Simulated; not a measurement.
# O6Ni2In2, LDA +U: a self-consistent calculation at fixed positions

Program: an electronic-structure code (development build), plane waves with its own PAW datasets. The cell is a known structure type with other elements put in, at an estimated volume. It was generated, and needn't be a real material.

## Input

Lengths are in Å, energies in eV and positions fractional. Keys for the starting density, mixing and convergence are left out.

```yaml
crystal:
  lattice:
    - [1.60447578, 2.77902844, 0.0]
    - [-1.60447578, 2.77902844, 0.0]
    - [0.0, 0.0, 11.67146681]
  symmetry: { detect: false, time_reversal: true }
  atoms:
    - { symbol: O, position: [0.3333, 0.3334, 0.0861] }
    - { symbol: O, position: [0.6666, 0.6667, 0.5861] }
    - { symbol: O, position: [0.3333, 0.3334, 0.4139] }
    - { symbol: O, position: [0.6667, 0.6667, 0.9139] }
    - { symbol: O, position: [0.0, 0.0, 0.25] }
    - { symbol: O, position: [0.0, 0.0, 0.75] }
    - { symbol: Ni, position: [0.3333, 0.3334, 0.25], spin: 2.0 }
    - { symbol: Ni, position: [0.6666, 0.6667, 0.75], spin: 2.0 }
    - { symbol: In, position: [0.0, 0.0, 0.0] }
    - { symbol: In, position: [0.0, 0.0, 0.5] }
kpoints:
  mp_grid: { grid: [6, 6, 2], shift: [0.0, 0.0, 0.5] }
magnetization:
  spin_polarized: true
scf:
  occupations: { method: fermi_dirac }
  lower_state_search: "off"
hamiltonian:
  pseudopotentials: { kind: paw }
  xc: lda
  hubbard:
    projectors: all-electron-ortho-atomic
    sites:
      - { l: p, u_eff: 0.0, site: 0 }
      - { l: p, u_eff: 0.0, site: 1 }
      - { l: p, u_eff: 0.0, site: 2 }
      - { l: p, u_eff: 0.0, site: 3 }
      - { l: p, u_eff: 0.0, site: 4 }
      - { l: p, u_eff: 0.0, site: 5 }
      - { l: d, u_eff: 6.22, site: 6 }
      - { l: d, u_eff: 6.22, site: 7 }
    v: [{ species: [Ni, O], l: [d, p], v: 1.06, r_cut: 2.223 }]
basis:
  ecutwfc: 420
```

## Result

- Free energy: -25783.7395 eV per cell, -2578.3739 eV per atom (its zero depends on the PAW datasets)
- Energy extrapolated to zero smearing: -25783.7249 eV per cell
- Valence electrons: 98
- k-points at the start of the run: 36
- Spin: collinear
- Total spin moment of the cell: about 1.5 μB

Electrons near each atom are the smooth valence density's integral over a sphere (radii in Å: O 0.95, Ni 1.38, In 1.40). The spheres may overlap, only waves up to 11 Å⁻¹ are summed, and the values aren't ionic charges. The spin moments are the program's own, from other spheres that don't overlap.

| Atom | Electrons | Spin moment, μB |
|---|---|---|
| O 1 | 5.73 | -0.04 |
| O 2 | 5.73 | -0.02 |
| O 3 | 5.73 | -0.04 |
| O 4 | 5.73 | -0.02 |
| O 5 | 5.71 | 0.04 |
| O 6 | 5.66 | 0.10 |
| Ni 7 | 18.70 | 1.00 |
| Ni 8 | 18.77 | 0.38 |
| In 9 | 11.95 | 0.00 |
| In 10 | 11.95 | 0.00 |

Long-wave Fourier components of the smooth valence density, as its integral over the cell times exp(-iG·r), in electrons:

| h k l | d, Å | Re | Im |
|---|---|---|---|
| 0 0 2 | 5.836 | -11.7 | 0.00 |
| 0 0 3 | 3.890 | 0.00 | -0.05 |
| 0 0 4 | 2.918 | 40.0 | 0.00 |
| 0 1 0 | 2.779 | 1.20 | 0.04 |
| 1 0 0 | 2.779 | 1.17 | 0.03 |
| 1 1 0 | 2.779 | 1.18 | -0.04 |
| 0 1 1 | 2.704 | -29.5 | -0.07 |
| 0 1 -1 | 2.704 | 29.5 | 0.07 |
| 1 0 1 | 2.704 | -29.5 | -0.06 |
| 1 0 -1 | 2.704 | 29.5 | 0.07 |
| 1 1 1 | 2.704 | 29.5 | -0.06 |
| 1 1 -1 | 2.704 | -29.5 | 0.06 |
| 0 1 2 | 2.509 | 13.5 | -0.02 |
| 0 1 -2 | 2.509 | 13.5 | -0.02 |

This state isn't known to be the ground state.
